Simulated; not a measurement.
# F6KTl2Mo, r2SCAN +U: a self-consistent calculation at fixed positions

Program: an electronic-structure code (development build), plane waves with its own PAW datasets. The cell is strained, with displaced atoms. It was generated, and needn't be a real material.

## Input

Lengths are in Å, energies in eV and positions fractional. Keys for the starting density, mixing and convergence are left out.

```yaml
crystal:
  lattice:
    - [0.007894, 4.533749, 4.521609]
    - [4.5131, 0.014004, 4.515499]
    - [4.515574, 4.530114, 0.01153]
  atoms:
    - { symbol: F, position: [0.775191, 0.213509, 0.261028] }
    - { symbol: F, position: [0.23209, 0.787718, 0.219321] }
    - { symbol: F, position: [0.216398, 0.780496, 0.773987] }
    - { symbol: F, position: [0.775593, 0.233486, 0.777846] }
    - { symbol: F, position: [0.213432, 0.227932, 0.80033] }
    - { symbol: F, position: [0.778017, 0.755198, 0.246124] }
    - { symbol: K, position: [0.508021, 0.479559, 0.507076] }
    - { symbol: Tl, position: [0.2698, 0.254428, 0.241751] }
    - { symbol: Tl, position: [0.753106, 0.751203, 0.729436] }
    - { symbol: Mo, position: [0.987902, 0.014653, 0.000471], spin: 2.0 }
kpoints:
  mp_grid: { grid: [4, 4, 4], shift: [0.5, 0.0, 0.0] }
magnetization:
  spin_polarized: true
scf:
  occupations: { method: fermi_dirac, width: 0.0281 }
hamiltonian:
  pseudopotentials: { kind: paw }
  xc: r2scan
  hubbard:
    projectors: all-electron-ortho-atomic
    sites:
      - { species: Mo, l: d, u_eff: 1.04 }
      - { species: F, l: p, u_eff: 0.0 }
    v: [{ species: [Mo, F], l: [d, p], v: 1.0, r_cut: 2.362 }]
basis:
  ecutwfc: 500
```

## Result

- Free energy: -34292.8061 eV per cell, -3429.2806 eV per atom (its zero depends on the PAW datasets)
- Energy extrapolated to zero smearing: -34292.8061 eV per cell
- Valence electrons: 91
- k-points at the start of the run: 32
- Spin: collinear
- Total spin moment of the cell: about 3.0 μB

Electrons near each atom are the smooth valence density's integral over a sphere (radii in Å: F 0.96, K 1.40, Tl 1.40, Mo 1.40). The spheres may overlap, only waves up to 11 Å⁻¹ are summed, and the values aren't ionic charges. The spin moments are the program's own, from other spheres that don't overlap.

| Atom | Electrons | Spin moment, μB |
|---|---|---|
| F 1 | 6.74 | 0.04 |
| F 2 | 6.72 | 0.03 |
| F 3 | 6.72 | 0.04 |
| F 4 | 6.76 | 0.07 |
| F 5 | 6.75 | 0.05 |
| F 6 | 6.72 | 0.04 |
| K 7 | 7.96 | 0.00 |
| Tl 8 | 11.06 | 0.00 |
| Tl 9 | 11.07 | 0.00 |
| Mo 10 | 12.80 | 1.56 |

Long-wave Fourier components of the smooth valence density, as its integral over the cell times exp(-iG·r), in electrons:

| h k l | d, Å | Re | Im |
|---|---|---|---|
| 1 1 1 | 5.228 | 10.3 | -0.77 |
| 1 0 0 | 5.215 | 9.63 | 1.35 |
| 0 0 1 | 5.210 | 8.22 | -0.20 |
| 0 1 0 | 5.206 | 9.75 | -1.87 |
| 1 0 1 | 4.525 | 11.3 | -2.62 |
| 1 1 0 | 4.513 | 11.5 | 0.48 |
| 0 1 1 | 4.510 | 11.3 | -2.57 |
| 2 1 1 | 3.201 | 17.6 | 0.49 |
| 1 1 2 | 3.198 | 17.2 | 1.42 |
| 1 2 1 | 3.192 | 17.1 | -1.33 |
| 1 -1 0 | 3.191 | 17.8 | -1.23 |
| 0 1 -1 | 3.189 | 17.6 | -1.29 |
| 1 0 -1 | 3.188 | 17.8 | -5.47 |
| 2 1 2 | 2.732 | -4.07 | 0.92 |

This state isn't known to be the ground state.
